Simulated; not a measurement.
# STe, a composed functional: a self-consistent calculation at fixed positions

Program: an electronic-structure code (development build), plane waves with its own PAW datasets. The system is an isolated atom, molecule or cluster in a periodic box.

## Input

Lengths are in Å, energies in eV and positions fractional. Keys for the starting density, mixing and convergence are left out.

```yaml
crystal:
  lattice:
    - [10.835758, 0.0, 0.0]
    - [0.0, 10.386129, 0.0]
    - [0.0, 0.0, 12.835865]
  atoms:
    - { symbol: S, position: [0.178978, 0.899857, 0.847203] }
    - { symbol: Te, position: [0.124347, 0.862343, 0.667479] }
kpoints:
  mp_grid: { grid: [1, 1, 1], shift: [0.0, 0.0, 0.0] }
magnetization:
  spin_polarized: false
scf:
  occupations: { method: fermi_dirac }
  lower_state_search: "off"
hamiltonian:
  pseudopotentials: { kind: paw }
  xc: { exchange: { pbe: 0.74, rpbe: 0.26 }, correlation: pbe }
basis:
  ecutwfc: 420
```

## Result

- Free energy: -7883.4952 eV per cell, -3941.7476 eV per atom (its zero depends on the PAW datasets)
- Energy extrapolated to zero smearing: -7883.3566 eV per cell
- Valence electrons: 22
- k-points at the start of the run: 1
- Spin: not polarised

Electrons near each atom are the smooth valence density's integral over a sphere (radii in Å: S 1.32, Te 1.40). The spheres may overlap, only waves up to 11 Å⁻¹ are summed, and the values aren't ionic charges.

| Atom | Electrons |
|---|---|
| S 1 | 5.01 |
| Te 2 | 13.92 |

Long-wave Fourier components of the smooth valence density, as its integral over the cell times exp(-iG·r), in electrons:

| h k l | d, Å | Re | Im |
|---|---|---|---|
| 0 0 1 | 12.836 | -4.23 | 18.1 |
| 1 0 0 | 10.836 | 13.2 | -15.8 |
| 0 1 0 | 10.386 | 14.3 | 14.8 |
| 1 0 1 | 8.280 | 9.21 | 13.2 |
| 1 0 -1 | 8.280 | -16.7 | -8.64 |
| 0 1 1 | 8.074 | -14.4 | 8.15 |
| 0 1 -1 | 8.074 | 10.1 | -15.4 |
| 1 1 0 | 7.498 | 18.9 | -1.32 |
| 1 -1 0 | 7.498 | -2.04 | -19.4 |
| 1 1 1 | 6.474 | -3.32 | 13.7 |
| 1 1 -1 | 6.474 | -5.25 | -17.5 |
| 1 -1 1 | 6.474 | 16.1 | 2.34 |
| 1 -1 -1 | 6.474 | -16.1 | 5.66 |
| 0 0 2 | 6.418 | -8.87 | -7.17 |

This state isn't known to be the ground state.
